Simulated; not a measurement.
# S8Pb6, BLYP: a self-consistent calculation at fixed positions

Program: an electronic-structure code (development build), plane waves with its own PAW datasets. The cell is a known structure type with other elements put in, then strained and with its atoms displaced. It was generated, and needn't be a real material.

## Input

Lengths are in Å, energies in eV and positions fractional. Keys for the starting density, mixing and convergence are left out.

```yaml
crystal:
  lattice:
    - [-4.348845, 4.493881, 4.42506]
    - [4.419421, -4.410723, 4.412477]
    - [4.393582, 4.455459, -4.341901]
  atoms:
    - { symbol: S, position: [0.219775, 0.158477, 0.166527] }
    - { symbol: S, position: [0.845042, 0.519949, 0.022316] }
    - { symbol: S, position: [0.577965, 0.985308, 0.360502] }
    - { symbol: S, position: [0.926484, 0.828818, 0.495663] }
    - { symbol: S, position: [0.348955, 0.538854, 0.016668] }
    - { symbol: S, position: [0.632706, 0.681975, 0.71556] }
    - { symbol: S, position: [0.09734, 0.431615, 0.634086] }
    - { symbol: S, position: [0.519538, 0.051181, 0.882757] }
    - { symbol: Pb, position: [0.226274, 0.62774, 0.399861] }
    - { symbol: Pb, position: [0.31957, 0.254815, 0.638749] }
    - { symbol: Pb, position: [0.750234, 0.899335, 0.113259] }
    - { symbol: Pb, position: [0.141871, 0.742681, 0.878996] }
    - { symbol: Pb, position: [0.600788, 0.334157, 0.232236] }
    - { symbol: Pb, position: [0.862659, 0.139997, 0.761502] }
kpoints:
  mp_grid: { grid: [3, 3, 3], shift: [0.5, 0.5, 0.5] }
magnetization:
  spin_polarized: false
scf:
  occupations: { method: fermi_dirac }
  lower_state_search: "off"
hamiltonian:
  pseudopotentials: { kind: paw }
  xc: blyp
basis:
  ecutwfc: 420
```

## Result

- Free energy: -78860.4915 eV per cell, -5632.8922 eV per atom (its zero depends on the PAW datasets)
- Energy extrapolated to zero smearing: -78860.3068 eV per cell
- Valence electrons: 132
- k-points at the start of the run: 14
- Spin: not polarised

Electrons near each atom are the smooth valence density's integral over a sphere (radii in Å: S 1.32, Pb 1.40). The spheres may overlap, only waves up to 11 Å⁻¹ are summed, and the values aren't ionic charges.

| Atom | Electrons |
|---|---|
| S 1 | 5.22 |
| S 2 | 5.15 |
| S 3 | 5.24 |
| S 4 | 5.13 |
| S 5 | 5.20 |
| S 6 | 5.20 |
| S 7 | 5.52 |
| S 8 | 5.30 |
| Pb 9 | 11.81 |
| Pb 10 | 11.92 |
| Pb 11 | 11.95 |
| Pb 12 | 12.04 |
| Pb 13 | 11.97 |
| Pb 14 | 11.90 |

Long-wave Fourier components of the smooth valence density, as its integral over the cell times exp(-iG·r), in electrons:

| h k l | d, Å | Re | Im |
|---|---|---|---|
| 1 0 0 | 6.346 | -1.00 | -2.48 |
| 0 0 1 | 6.310 | 6.09 | 4.97 |
| 0 1 0 | 6.289 | 0.47 | -0.36 |
| 1 -1 0 | 6.248 | -2.96 | 7.42 |
| 0 1 -1 | 6.229 | 1.97 | 2.87 |
| 1 0 -1 | 6.190 | -9.33 | -0.72 |
| 1 -1 1 | 4.474 | -10.3 | -3.07 |
| 1 1 -1 | 4.418 | -1.78 | -1.38 |
| 1 -1 -1 | 4.406 | 4.03 | -4.31 |
| 1 0 1 | 3.681 | 7.41 | 24.0 |
| 1 1 0 | 3.661 | 2.60 | 28.4 |
| 0 1 1 | 3.651 | 8.98 | 9.00 |
| 2 -1 0 | 3.637 | -11.2 | 13.0 |
| 0 1 -2 | 3.616 | 14.1 | 22.2 |

This state isn't known to be the ground state.
